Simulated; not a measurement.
# SnTiCu, PBE: a self-consistent calculation at fixed positions

Program: an electronic-structure code (development build), plane waves with its own PAW datasets. The cell is a known structure type with other elements put in, at an estimated volume. It was generated, and needn't be a real material.

## Input

Lengths are in Å, energies in eV and positions fractional. Keys for the starting density, mixing and convergence are left out.

```yaml
crystal:
  lattice:
    - [0.0, 3.0225317, 3.0225317]
    - [3.0225317, 0.0, 3.0225317]
    - [3.0225317, 3.0225317, 0.0]
  atoms:
    - { symbol: Sn, position: [0.5, 0.5, 0.5] }
    - { symbol: Ti, position: [0.25, 0.25, 0.25], spin: 1, spin_axis: [-0.84378, -0.02194, 0.53624] }
    - { symbol: Cu, position: [0.0, 0.0, 0.0], spin: 1, spin_axis: [-0.63376, -0.77095, -0.0631] }
kpoints:
  mp_grid: { grid: [5, 5, 5], shift: [0.0, 0.0, 0.0] }
magnetization:
  noncollinear: true
  spin_orbit: false
scf:
  occupations: { method: fermi_dirac }
hamiltonian:
  pseudopotentials: { kind: paw }
  xc: pbe
basis:
  ecutwfc: 420
```

## Result

- Free energy: -15148.1713 eV per cell, -5049.3904 eV per atom (its zero depends on the PAW datasets)
- Energy extrapolated to zero smearing: -15148.1393 eV per cell
- Valence electrons: 45
- k-points at the start of the run: 10
- Spin: spinor wavefunctions, with every site's spin moment under 0.01 μB

Electrons near each atom are the smooth valence density's integral over a sphere (radii in Å: Sn 1.40, Ti 1.40, Cu 1.40). The spheres may overlap, only waves up to 11 Å⁻¹ are summed, and the values aren't ionic charges.

| Atom | Electrons |
|---|---|
| Sn 1 | 12.55 |
| Ti 2 | 11.18 |
| Cu 3 | 18.56 |

Long-wave Fourier components of the smooth valence density, as the integral over the cell of the density times exp(-iG·r), in electrons:

| h k l | d, Å | Re | Im |
|---|---|---|---|
| 0 0 1 | 3.490 | 6.26 | -8.09 |
| 0 1 0 | 3.490 | 6.26 | -8.09 |
| 1 0 0 | 3.490 | 6.26 | -8.09 |
| 1 1 1 | 3.490 | 6.26 | 8.09 |
| 0 1 1 | 3.022 | 15.5 | 0.00 |
| 1 0 1 | 3.022 | 15.5 | 0.00 |
| 1 1 0 | 3.022 | 15.5 | 0.00 |
| 0 1 -1 | 2.137 | 22.8 | 0.00 |
| 1 0 -1 | 2.137 | 22.8 | 0.00 |
| 1 1 2 | 2.137 | 22.8 | 0.00 |
| 1 2 1 | 2.137 | 22.8 | 0.00 |
| 1 -1 0 | 2.137 | 22.8 | 0.00 |
| 2 1 1 | 2.137 | 22.8 | 0.00 |
| 0 1 2 | 1.823 | 5.95 | 4.22 |

This state isn't known to be the ground state.
